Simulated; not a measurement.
# Ti2La2F6, LDA +U: a self-consistent calculation at fixed positions

Program: an electronic-structure code (development build), plane waves with its own PAW datasets. The cell is a known structure type with other elements put in, at an estimated volume. It was generated, and needn't be a real material.

## Input

Lengths are in Å, energies in eV and positions fractional. Keys for the starting density, mixing and convergence are left out.

```yaml
crystal:
  lattice:
    - [3.29128289, 0.0, 0.0]
    - [1.64564195, -5.46124393, 0.0]
    - [0.0, 0.0, -8.03297277]
  atoms:
    - { symbol: Ti, position: [0.0, 0.0, 0.0], spin: 1.0 }
    - { symbol: Ti, position: [0.0, 0.0, 0.5], spin: 1.0 }
    - { symbol: La, position: [0.254, 0.492, 0.75] }
    - { symbol: La, position: [0.746, 0.508, 0.25] }
    - { symbol: F, position: [0.9276, 0.1448, 0.75] }
    - { symbol: F, position: [0.0724, 0.8552, 0.25] }
    - { symbol: F, position: [0.6273, 0.7454, 0.9424] }
    - { symbol: F, position: [0.3727, 0.2546, 0.4424] }
    - { symbol: F, position: [0.3727, 0.2546, 0.0576] }
    - { symbol: F, position: [0.6273, 0.7454, 0.5576] }
kpoints:
  mp_grid: { grid: [6, 4, 3], shift: [0.0, 0.5, 0.5] }
magnetization:
  spin_polarized: true
scf:
  occupations: { method: fermi_dirac, width: 0.1041 }
  lower_state_search: "off"
hamiltonian:
  pseudopotentials: { kind: paw }
  xc: lda
  hubbard:
    projectors: all-electron-ortho-atomic
    sites: [{ species: Ti, l: d, u_eff: 6.39 }]
total_charge: -1
basis:
  ecutwfc: 420
```

## Result

- Free energy: -21805.3978 eV per cell, -2180.5398 eV per atom (its zero depends on the PAW datasets)
- Energy extrapolated to zero smearing: -21805.2911 eV per cell
- Valence electrons: 89
- k-points at the start of the run: 24
- Spin: collinear
- Total spin moment of the cell: about 5.3 μB

Electrons near each atom are the smooth valence density's integral over a sphere (radii in Å: Ti 1.40, La 1.40, F 0.96). The spheres may overlap, only waves up to 11 Å⁻¹ are summed, and the values aren't ionic charges. The spin moments are the program's own, from other spheres that don't overlap.

| Atom | Electrons | Spin moment, μB |
|---|---|---|
| Ti 1 | 11.26 | 1.79 |
| Ti 2 | 11.26 | 1.79 |
| La 3 | 8.43 | -0.09 |
| La 4 | 8.43 | -0.09 |
| F 5 | 6.75 | 0.03 |
| F 6 | 6.75 | 0.03 |
| F 7 | 6.73 | 0.03 |
| F 8 | 6.73 | 0.03 |
| F 9 | 6.73 | 0.03 |
| F 10 | 6.73 | 0.03 |

Long-wave Fourier components of the smooth valence density, as its integral over the cell times exp(-iG·r), in electrons:

| h k l | d, Å | Re | Im |
|---|---|---|---|
| 0 1 0 | 5.461 | 11.9 | 0.00 |
| 0 1 1 | 4.516 | 1.73 | 0.00 |
| 0 1 -1 | 4.516 | -1.73 | 0.00 |
| 0 0 2 | 4.016 | 11.8 | 0.00 |
| 0 1 2 | 3.236 | 17.8 | 0.00 |
| 0 1 -2 | 3.236 | 17.8 | 0.00 |
| 1 0 0 | 3.151 | 9.94 | 0.00 |
| 1 1 0 | 3.151 | 9.94 | 0.00 |
| 1 0 1 | 2.934 | -2.60 | 0.00 |
| 1 0 -1 | 2.934 | 2.60 | 0.00 |
| 1 1 1 | 2.934 | 2.60 | 0.00 |
| 1 1 -1 | 2.934 | -2.60 | 0.00 |
| 0 2 0 | 2.731 | -2.07 | 0.00 |
| 0 2 1 | 2.585 | 9.38 | 0.00 |

This state isn't known to be the ground state.
